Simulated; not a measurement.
# ReSi3P4, revPBE: a self-consistent calculation at fixed positions

Program: an electronic-structure code (development build), plane waves with its own PAW datasets. The cell is a known structure type with other elements put in, at an estimated volume. It was generated, and needn't be a real material.

## Input

Lengths are in Å, energies in eV and positions fractional. Keys for the starting density, mixing and convergence are left out.

```yaml
crystal:
  lattice:
    - [0.0, 5.177991, 0.0]
    - [5.177991, 0.0, 0.0]
    - [2.588996, 2.588996, -5.193245]
  atoms:
    - { symbol: Re, position: [0.0, 0.0, 0.0] }
    - { symbol: Si, position: [0.5, 0.5, 0.0] }
    - { symbol: P, position: [0.6386, 0.1242, 0.2372] }
    - { symbol: P, position: [0.8758, 0.8758, 0.7628] }
    - { symbol: P, position: [0.1242, 0.6386, 0.2372] }
    - { symbol: P, position: [0.3614, 0.3614, 0.7628] }
    - { symbol: Si, position: [0.25, 0.75, 0.5] }
    - { symbol: Si, position: [0.75, 0.25, 0.5] }
kpoints:
  mp_grid: { grid: [4, 4, 4], shift: [0.0, 0.0, 0.0] }
magnetization:
  spin_polarized: false
scf:
  occupations: { method: fermi_dirac }
  lower_state_search: "off"
hamiltonian:
  pseudopotentials: { kind: paw }
  xc: revpbe
basis:
  ecutwfc: 420
```

## Result

- Free energy: -15822.1197 eV per cell, -1977.7650 eV per atom (its zero depends on the PAW datasets)
- Energy extrapolated to zero smearing: -15822.0664 eV per cell
- Valence electrons: 47
- k-points at the start of the run: 13
- Spin: not polarised

Electrons near each atom are the smooth valence density's integral over a sphere (radii in Å: Re 1.40, Si 1.40, P 1.39). The spheres may overlap, only waves up to 11 Å⁻¹ are summed, and the values aren't ionic charges.

| Atom | Electrons |
|---|---|
| Re 1 | 14.54 |
| Si 2 | 3.77 |
| P 3 | 5.24 |
| P 4 | 5.24 |
| P 5 | 5.24 |
| P 6 | 5.24 |
| Si 7 | 3.65 |
| Si 8 | 3.65 |

Long-wave Fourier components of the smooth valence density, as its integral over the cell times exp(-iG·r), in electrons:

| h k l | d, Å | Re | Im |
|---|---|---|---|
| 0 0 1 | 5.193 | 10.8 | 0.00 |
| 0 1 1 | 4.634 | 9.70 | 0.00 |
| 1 0 1 | 4.634 | 9.70 | 0.00 |
| 0 1 0 | 4.634 | 9.70 | 0.00 |
| 1 0 0 | 4.634 | 9.70 | 0.00 |
| 1 1 1 | 3.661 | 8.40 | 0.00 |
| 1 -1 0 | 3.661 | 8.40 | 0.00 |
| 1 1 0 | 2.992 | 11.4 | 7.11 |
| 1 1 2 | 2.992 | 11.4 | -7.11 |
| 1 -1 1 | 2.992 | 11.4 | 7.11 |
| 1 -1 -1 | 2.992 | 11.4 | -7.11 |
| 0 1 2 | 2.878 | 6.85 | 0.00 |
| 0 1 -1 | 2.878 | 6.85 | 0.00 |
| 1 0 2 | 2.878 | 6.85 | 0.00 |

This state isn't known to be the ground state.
